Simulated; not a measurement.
# O4Co2, PBE +U: a self-consistent calculation at fixed positions

Program: an electronic-structure code (development build), plane waves with its own PAW datasets. The cell is a known structure type with other elements put in, at an estimated volume. It was generated, and needn't be a real material.

## Input

Lengths are in Å, energies in eV and positions fractional. Keys for the starting density, mixing and convergence are left out.

```yaml
crystal:
  lattice:
    - [4.593723, 0.0, 0.0]
    - [0.0, 4.593723, 0.0]
    - [0.0, 0.0, 2.666412]
  atoms:
    - { symbol: O, position: [0.3018, 0.3018, 0.0] }
    - { symbol: O, position: [0.1982, 0.8018, 0.5] }
    - { symbol: O, position: [0.6982, 0.6982, 0.0] }
    - { symbol: O, position: [0.8018, 0.1982, 0.5] }
    - { symbol: Co, position: [0.0, 0.0, 0.0], spin: 3, spin_axis: [1.0, 0.0, 0.0] }
    - { symbol: Co, position: [0.5, 0.5, 0.5], spin: 3, spin_axis: [-0.5, 0.86602, 0.0] }
kpoints:
  mp_grid: { grid: [4, 4, 7], shift: [0.0, 0.0, 0.5] }
magnetization:
  noncollinear: true
  spin_orbit: false
scf:
  occupations: { method: fermi_dirac, width: 0.1003 }
hamiltonian:
  pseudopotentials: { kind: paw }
  xc: pbe
  hubbard:
    sites: [{ species: Co, l: d, u_eff: 6.54 }]
    projectors: all-electron-ortho-atomic
basis:
  ecutwfc: 420
```

## Result

- Free energy: -12508.7171 eV per cell, -2084.7862 eV per atom (its zero depends on the PAW datasets)
- Energy extrapolated to zero smearing: -12508.6514 eV per cell
- Valence electrons: 58
- k-points at the start of the run: 40
- Spin: spinor wavefunctions
- Total spin moment of the cell: about (1.0, 1.7, 0.0) μB

Electrons near each atom are the smooth valence density's integral over a sphere (radii in Å: O 0.95, Co 1.39). The spheres may overlap, only waves up to 11 Å⁻¹ are summed, and the values aren't ionic charges. The spin moments are the program's own, under a smooth weight round each atom that overlaps its neighbours', so an atom can show some of a neighbour's spin and they needn't add up to the total.

| Atom | Electrons | Spin moment (x, y, z), μB |
|---|---|---|
| O 1 | 5.63 | -0.08, -0.13, 0.00 |
| O 2 | 5.63 | -0.08, -0.13, 0.00 |
| O 3 | 5.63 | -0.08, -0.13, 0.00 |
| O 4 | 5.63 | -0.08, -0.13, 0.00 |
| Co 5 | 17.97 | 0.85, 1.47, 0.00 |
| Co 6 | 17.97 | 0.85, 1.47, 0.00 |

Eigenvalues of the Hubbard occupation matrices (spin and orbital together):

- Co 5 3d: 0.09 0.21 0.28 0.71 0.85 0.97 0.98 0.99 0.99 0.99
- Co 6 3d: 0.09 0.21 0.28 0.71 0.85 0.97 0.98 0.99 0.99 0.99

Long-wave Fourier components of the smooth valence density, as the integral over the cell of the density times exp(-iG·r), in electrons:

| h k l | d, Å | Re | Im |
|---|---|---|---|
| 1 1 0 | 3.248 | 27.5 | 0.00 |
| 1 -1 0 | 3.248 | 27.5 | 0.00 |
| 0 1 1 | 2.306 | 16.6 | 0.00 |
| 0 1 -1 | 2.306 | 16.6 | 0.00 |
| 1 0 1 | 2.306 | 16.6 | 0.00 |
| 1 0 -1 | 2.306 | 16.6 | 0.00 |
| 0 2 0 | 2.297 | 10.1 | 0.00 |
| 2 0 0 | 2.297 | 10.1 | 0.00 |
| 1 1 1 | 2.061 | -11.1 | 0.00 |
| 1 1 -1 | 2.061 | -11.1 | 0.00 |
| 1 -1 1 | 2.061 | 11.1 | 0.00 |
| 1 -1 -1 | 2.061 | 11.1 | 0.00 |
| 1 2 0 | 2.054 | 7.16 | 0.00 |
| 1 -2 0 | 2.054 | -7.16 | 0.00 |

This state isn't known to be the ground state.
